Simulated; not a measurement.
# Yb2Si2O7, PBE: a self-consistent calculation at fixed positions

Program: an electronic-structure code (development build), plane waves with its own PAW datasets. The cell matches entry 9011104 of the Crystallography Open Database, at 1.033 times its volume per atom.

## Input

Lengths are in Å, energies in eV and positions fractional. Keys for the starting density, mixing and convergence are left out.

```yaml
crystal:
  lattice:
    - [3.437912, 4.485662, 0.0]
    - [3.437912, -4.485662, 0.0]
    - [0.998157, 0.0, -4.648076]
  atoms:
    - { symbol: Yb, position: [0.30687, 0.69313, 0.0] }
    - { symbol: Yb, position: [0.69313, 0.30687, 0.0] }
    - { symbol: Si, position: [0.2189, 0.2189, 0.5875] }
    - { symbol: Si, position: [0.7811, 0.7811, 0.4125] }
    - { symbol: O, position: [0.0, 0.0, 0.5] }
    - { symbol: O, position: [0.3831, 0.3831, 0.2849] }
    - { symbol: O, position: [0.6169, 0.6169, 0.7151] }
    - { symbol: O, position: [0.3865, 0.0857, 0.7803] }
    - { symbol: O, position: [0.9143, 0.6135, 0.2197] }
    - { symbol: O, position: [0.6135, 0.9143, 0.2197] }
    - { symbol: O, position: [0.0857, 0.3865, 0.7803] }
kpoints:
  mp_grid: { grid: [4, 4, 4], shift: [0.0, 0.0, 0.5] }
magnetization:
  spin_polarized: false
scf:
  occupations: { method: fermi_dirac }
  lower_state_search: "off"
hamiltonian:
  pseudopotentials: { kind: paw }
  xc: pbe
basis:
  ecutwfc: 420
```

## Result

- Free energy: -32848.4357 eV per cell, -2986.2214 eV per atom (its zero depends on the PAW datasets)
- Energy extrapolated to zero smearing: -32848.1461 eV per cell
- Valence electrons: 98
- k-points at the start of the run: 20
- Spin: not polarised

Electrons near each atom are the smooth valence density's integral over a sphere (radii in Å: Yb 1.40, Si 1.40, O 0.95). The spheres may overlap, only waves up to 11 Å⁻¹ are summed, and the values aren't ionic charges.

| Atom | Electrons |
|---|---|
| Yb 1 | 22.09 |
| Yb 2 | 22.09 |
| Si 3 | 6.96 |
| Si 4 | 6.96 |
| O 5 | 5.95 |
| O 6 | 5.86 |
| O 7 | 5.86 |
| O 8 | 5.83 |
| O 9 | 5.83 |
| O 10 | 5.83 |
| O 11 | 5.83 |

Long-wave Fourier components of the smooth valence density, as its integral over the cell times exp(-iG·r), in electrons:

| h k l | d, Å | Re | Im |
|---|---|---|---|
| 0 1 0 | 5.380 | -15.1 | 0.00 |
| 1 0 0 | 5.380 | -15.1 | 0.00 |
| 0 0 1 | 4.648 | 32.4 | 0.00 |
| 1 -1 0 | 4.486 | -16.1 | 0.00 |
| 0 1 1 | 3.852 | -10.0 | 0.00 |
| 1 0 1 | 3.852 | -10.0 | 0.00 |
| 1 1 0 | 3.361 | 19.0 | 0.00 |
| 0 1 -1 | 3.257 | -21.2 | 0.00 |
| 1 0 -1 | 3.257 | -21.2 | 0.00 |
| 1 -1 1 | 3.228 | -35.5 | 0.00 |
| 1 -1 -1 | 3.228 | -35.5 | 0.00 |
| 1 1 1 | 3.044 | 38.7 | 0.00 |
| 1 -2 0 | 2.732 | 23.9 | 0.00 |
| 2 -1 0 | 2.732 | 23.9 | 0.00 |

This state isn't known to be the ground state.
